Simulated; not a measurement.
# Sr6Ru3O12, r2SCAN +U: a self-consistent calculation at fixed positions

Program: an electronic-structure code (development build), plane waves with its own PAW datasets. The cell is a slab in vacuum. It was generated, and needn't be a real material.

## Input

Lengths are in Å, energies in eV and positions fractional. Keys for the starting density, mixing and convergence are left out.

```yaml
crystal:
  lattice:
    - [3.948267, 0.0, 0.0]
    - [-2.011495, -6.803316, 0.0]
    - [0.0, 0.0, 23.835566]
  atoms:
    - { symbol: Sr, position: [0.169648, 0.323107, 0.045865] }
    - { symbol: Sr, position: [0.267521, 0.507149, 0.20606] }
    - { symbol: Sr, position: [0.3262, 0.664701, 0.357444] }
    - { symbol: Sr, position: [0.938892, 0.808438, 0.0883] }
    - { symbol: Sr, position: [0.049461, 0.983978, 0.245258] }
    - { symbol: Sr, position: [0.095644, 0.140391, 0.407778] }
    - { symbol: Ru, position: [0.567182, 0.14065, 0.152127] }
    - { symbol: Ru, position: [0.66688, 0.32919, 0.302329] }
    - { symbol: Ru, position: [0.738, 0.50647, 0.467378] }
    - { symbol: O, position: [0.088591, 0.148574, 0.141353] }
    - { symbol: O, position: [0.160733, 0.33919, 0.301778] }
    - { symbol: O, position: [0.237242, 0.491628, 0.459923] }
    - { symbol: O, position: [0.495735, 0.047073, 0.069584] }
    - { symbol: O, position: [0.613791, 0.213143, 0.220835] }
    - { symbol: O, position: [0.712571, 0.394735, 0.384898] }
    - { symbol: O, position: [0.342212, 0.691305, 0.02222] }
    - { symbol: O, position: [0.435878, 0.855131, 0.164321] }
    - { symbol: O, position: [0.541615, 0.020371, 0.325188] }
    - { symbol: O, position: [0.745078, 0.464436, 0.114998] }
    - { symbol: O, position: [0.827007, 0.615426, 0.280001] }
    - { symbol: O, position: [0.881857, 0.78163, 0.438586] }
kpoints:
  mp_grid: { grid: [5, 3, 1], shift: [0.5, 0.5, 0.0] }
magnetization:
  spin_polarized: false
scf:
  occupations: { method: fermi_dirac }
  lower_state_search: "off"
hamiltonian:
  pseudopotentials: { kind: paw }
  xc: r2scan
  hubbard:
    projectors: all-electron-ortho-atomic
    sites: [{ species: Ru, l: d, u: 1.68, j: 0.5 }]
basis:
  ecutwfc: 500
```

## Result

- Free energy: -45830.0928 eV per cell, -2182.3854 eV per atom (its zero depends on the PAW datasets)
- Energy extrapolated to zero smearing: -45829.8556 eV per cell
- Valence electrons: 180
- k-points at the start of the run: 8
- Spin: not polarised

Electrons near each atom are the smooth valence density's integral over a sphere (radii in Å: Sr 1.40, Ru 1.40, O 0.95). The spheres may overlap, only waves up to 11 Å⁻¹ are summed, and the values aren't ionic charges.

| Atom | Electrons |
|---|---|
| Sr 1 | 7.99 |
| Sr 2 | 8.02 |
| Sr 3 | 8.04 |
| Sr 4 | 8.11 |
| Sr 5 | 8.07 |
| Sr 6 | 7.99 |
| Ru 7 | 16.10 |
| Ru 8 | 15.54 |
| Ru 9 | 15.18 |
| O 10 | 5.75 |
| O 11 | 5.77 |
| O 12 | 5.67 |
| O 13 | 5.59 |
| O 14 | 5.90 |
| O 15 | 5.69 |
| O 16 | 5.43 |
| O 17 | 5.66 |
| O 18 | 5.61 |
| O 19 | 5.57 |
| O 20 | 5.66 |
| O 21 | 5.57 |

Eigenvalues of the Hubbard occupation matrices (for one spin):

- Ru 7 4d: 0.43 0.47 0.65 0.71 0.89
- Ru 8 4d: 0.35 0.40 0.81 0.82 0.88
- Ru 9 4d: 0.31 0.40 0.75 0.87 0.98

Long-wave Fourier components of the smooth valence density, as its integral over the cell times exp(-iG·r), in electrons:

| h k l | d, Å | Re | Im |
|---|---|---|---|
| 0 0 1 | 23.836 | -2.85 | -119 |
| 0 0 2 | 11.918 | -9.59 | -1.96 |
| 0 0 3 | 7.945 | -6.87 | -33.5 |
| 0 1 0 | 6.803 | -16.5 | -23.1 |
| 0 1 1 | 6.542 | 3.42 | 0.35 |
| 0 1 -1 | 6.542 | 49.4 | -4.36 |
| 0 0 4 | 5.959 | -4.95 | -0.11 |
| 0 1 2 | 5.908 | -17.4 | -5.76 |
| 0 1 -2 | 5.908 | -11.9 | 42.4 |
| 0 1 3 | 5.168 | 0.76 | 3.09 |
| 0 1 -3 | 5.168 | -10.9 | -2.68 |
| 0 0 5 | 4.767 | -15.3 | -15.3 |
| 0 1 4 | 4.483 | -24.3 | 6.25 |
| 0 1 -4 | 4.483 | -16.1 | 6.82 |

This state isn't known to be the ground state.
